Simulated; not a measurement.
# Lu2ClP, a composed functional: a self-consistent calculation at fixed positions

Program: an electronic-structure code (development build), plane waves with its own PAW datasets. The cell is a known structure type with other elements put in, at an estimated volume, with no exact symmetry. It was generated, and needn't be a real material.

## Input

Lengths are in Å, energies in eV and positions fractional. Keys for the starting density, mixing and convergence are left out.

```yaml
crystal:
  lattice:
    - [4.00958485, 0.0490086, -0.02209847]
    - [-1.96234988, 3.57017097, 0.09129996]
    - [-2.02856995, 1.33274994, 7.12270053]
  atoms:
    - { symbol: Lu, position: [0.228676, 0.772634, 0.685712] }
    - { symbol: Lu, position: [0.771183, 0.236058, 0.307464] }
    - { symbol: Cl, position: [0.998015, 0.998608, 0.001198] }
    - { symbol: P, position: [0.504937, 0.495, 0.494989] }
kpoints:
  mp_grid: { grid: [5, 5, 3], shift: [0.5, 0.5, 0.5] }
magnetization:
  spin_polarized: false
scf:
  occupations: { method: fermi_dirac }
  lower_state_search: "off"
hamiltonian:
  pseudopotentials: { kind: paw }
  xc: { exchange: rpw86, correlation: pbe }
basis:
  ecutwfc: 420
```

## Result

- Free energy: -31474.3356 eV per cell, -7868.5839 eV per atom (its zero depends on the PAW datasets)
- Energy extrapolated to zero smearing: -31474.3056 eV per cell
- Valence electrons: 62
- k-points at the start of the run: 38
- Spin: not polarised

Electrons near each atom are the smooth valence density's integral over a sphere (radii in Å: Lu 1.40, Cl 1.28, P 1.39). The spheres may overlap, only waves up to 11 Å⁻¹ are summed, and the values aren't ionic charges.

| Atom | Electrons |
|---|---|
| Lu 1 | 22.85 |
| Lu 2 | 22.86 |
| Cl 3 | 6.17 |
| P 4 | 4.80 |

Long-wave Fourier components of the smooth valence density, as its integral over the cell times exp(-iG·r), in electrons:

| h k l | d, Å | Re | Im |
|---|---|---|---|
| 0 0 1 | 7.079 | -15.4 | -0.55 |
| 0 0 2 | 3.540 | -20.0 | -1.06 |
| 0 1 0 | 3.515 | 6.10 | -0.17 |
| 1 0 0 | 3.496 | 6.76 | 0.14 |
| 0 1 1 | 3.449 | -29.0 | 0.38 |
| 1 -1 -1 | 3.437 | 6.73 | 0.30 |
| 1 0 -1 | 3.344 | -28.9 | 0.68 |
| 1 -1 0 | 3.263 | -28.6 | -1.09 |
| 1 0 1 | 2.960 | 34.7 | 0.66 |
| 1 -1 -2 | 2.945 | 34.6 | -0.61 |
| 0 1 -1 | 2.914 | 34.6 | -1.39 |
| 0 1 2 | 2.805 | 21.7 | 0.13 |
| 1 0 -2 | 2.702 | 20.6 | -0.59 |
| 1 -1 1 | 2.644 | 20.2 | 0.97 |

This state isn't known to be the ground state.
